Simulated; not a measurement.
# Sb4Rh8, r2SCAN: a self-consistent calculation at fixed positions

Program: an electronic-structure code (development build), plane waves with its own PAW datasets. The cell is strained, with displaced atoms. It was generated, and needn't be a real material.

## Input

Lengths are in Å, energies in eV and positions fractional. Keys for the starting density, mixing and convergence are left out.

```yaml
crystal:
  lattice:
    - [5.807271, 0.041134, -0.00896]
    - [0.029983, 4.202493, 0.052271]
    - [-0.012416, 0.099379, 7.942874]
  atoms:
    - { symbol: Sb, position: [0.275543, 0.251903, 0.114239] }
    - { symbol: Sb, position: [0.206151, 0.741521, 0.585532] }
    - { symbol: Sb, position: [0.789475, 0.261313, 0.394811] }
    - { symbol: Sb, position: [0.739998, 0.749723, 0.892555] }
    - { symbol: Rh, position: [0.921205, 0.258783, 0.74089] }
    - { symbol: Rh, position: [0.509978, 0.757448, 0.230009] }
    - { symbol: Rh, position: [0.456464, 0.238636, 0.799434] }
    - { symbol: Rh, position: [0.060337, 0.755402, 0.313169] }
    - { symbol: Rh, position: [0.81348, 0.257759, 0.051569] }
    - { symbol: Rh, position: [0.659523, 0.726582, 0.557665] }
    - { symbol: Rh, position: [0.347357, 0.245252, 0.418662] }
    - { symbol: Rh, position: [0.180172, 0.733572, 0.94506] }
kpoints:
  mp_grid: { grid: [3, 4, 3], shift: [0.5, 0.5, 0.5] }
magnetization:
  spin_polarized: false
scf:
  occupations: { method: fermi_dirac }
  lower_state_search: "off"
hamiltonian:
  pseudopotentials: { kind: paw }
  xc: r2scan
basis:
  ecutwfc: 500
```

## Result

- Free energy: -77320.8716 eV per cell, -6443.4060 eV per atom (its zero depends on the PAW datasets)
- Energy extrapolated to zero smearing: -77320.7321 eV per cell
- Valence electrons: 196
- k-points at the start of the run: 18
- Spin: not polarised

Electrons near each atom are the smooth valence density's integral over a sphere (radii in Å: Sb 1.40, Rh 1.40). The spheres may overlap, only waves up to 11 Å⁻¹ are summed, and the values aren't ionic charges.

| Atom | Electrons |
|---|---|
| Sb 1 | 13.50 |
| Sb 2 | 13.42 |
| Sb 3 | 13.37 |
| Sb 4 | 13.49 |
| Rh 5 | 16.39 |
| Rh 6 | 16.37 |
| Rh 7 | 16.25 |
| Rh 8 | 16.56 |
| Rh 9 | 16.55 |
| Rh 10 | 16.48 |
| Rh 11 | 16.64 |
| Rh 12 | 16.45 |

Long-wave Fourier components of the smooth valence density, as its integral over the cell times exp(-iG·r), in electrons:

| h k l | d, Å | Re | Im |
|---|---|---|---|
| 0 0 1 | 7.941 | -0.46 | -3.08 |
| 1 0 0 | 5.807 | -3.02 | -0.71 |
| 1 0 -1 | 4.695 | 16.7 | -2.54 |
| 1 0 1 | 4.680 | -4.30 | 4.48 |
| 0 1 0 | 4.201 | -3.84 | -0.16 |
| 0 0 2 | 3.970 | 3.37 | 15.9 |
| 0 1 1 | 3.752 | 5.51 | -9.35 |
| 0 1 -1 | 3.676 | -3.96 | -5.95 |
| 1 1 0 | 3.427 | 5.69 | 0.37 |
| 1 -1 0 | 3.381 | -9.40 | -4.19 |
| 1 0 -2 | 3.283 | 5.55 | -1.81 |
| 1 0 2 | 3.272 | 1.15 | 3.59 |
| 1 1 1 | 3.168 | 1.66 | 0.40 |
| 1 -1 -1 | 3.136 | -6.53 | 3.89 |

This state isn't known to be the ground state.
